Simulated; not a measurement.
# YAs, PBE: a self-consistent calculation at fixed positions

Program: an electronic-structure code (development build), plane waves with its own PAW datasets. The cell is a known structure type with other elements put in, at an estimated volume. It was generated, and needn't be a real material.

## Input

Lengths are in Å, energies in eV and positions fractional. Keys for the starting density, mixing and convergence are left out.

```yaml
crystal:
  lattice:
    - [0.0, 2.917701, 2.917701]
    - [2.917701, 0.0, 2.917701]
    - [2.917701, 2.917701, 0.0]
  atoms:
    - { symbol: "Y", position: [0.0, 0.0, 0.0] }
    - { symbol: As, position: [0.5, 0.5, 0.5] }
kpoints:
  mp_grid: { grid: [5, 5, 5], shift: [0.0, 0.0, 0.0] }
magnetization:
  spin_polarized: false
scf:
  occupations: { method: fermi_dirac }
  lower_state_search: "off"
hamiltonian:
  pseudopotentials: { kind: paw }
  xc: pbe
basis:
  ecutwfc: 420
```

## Result

- Free energy: -8707.9361 eV per cell, -4353.9680 eV per atom (its zero depends on the PAW datasets)
- Energy extrapolated to zero smearing: -8707.9300 eV per cell
- Valence electrons: 26
- k-points at the start of the run: 10
- Spin: not polarised

Electrons near each atom are the smooth valence density's integral over a sphere (radii in Å: Y 1.40, As 1.40). The spheres may overlap, only waves up to 11 Å⁻¹ are summed, and the values aren't ionic charges.

| Atom | Electrons |
|---|---|
| Y 1 | 8.85 |
| As 2 | 14.25 |

Long-wave Fourier components of the smooth valence density, as its integral over the cell times exp(-iG·r), in electrons:

| h k l | d, Å | Re | Im |
|---|---|---|---|
| 0 0 1 | 3.369 | -4.99 | 0.00 |
| 0 1 0 | 3.369 | -4.99 | 0.00 |
| 1 0 0 | 3.369 | -4.99 | 0.00 |
| 1 1 1 | 3.369 | -4.99 | 0.00 |
| 0 1 1 | 2.918 | 15.0 | 0.00 |
| 1 0 1 | 2.918 | 15.0 | 0.00 |
| 1 1 0 | 2.918 | 15.0 | 0.00 |
| 0 1 -1 | 2.063 | 10.4 | 0.00 |
| 1 0 -1 | 2.063 | 10.4 | 0.00 |
| 1 1 2 | 2.063 | 10.4 | 0.00 |
| 1 -1 0 | 2.063 | 10.4 | 0.00 |
| 1 2 1 | 2.063 | 10.4 | 0.00 |
| 2 1 1 | 2.063 | 10.4 | 0.00 |
| 0 1 2 | 1.759 | -4.01 | 0.00 |

This state isn't known to be the ground state.
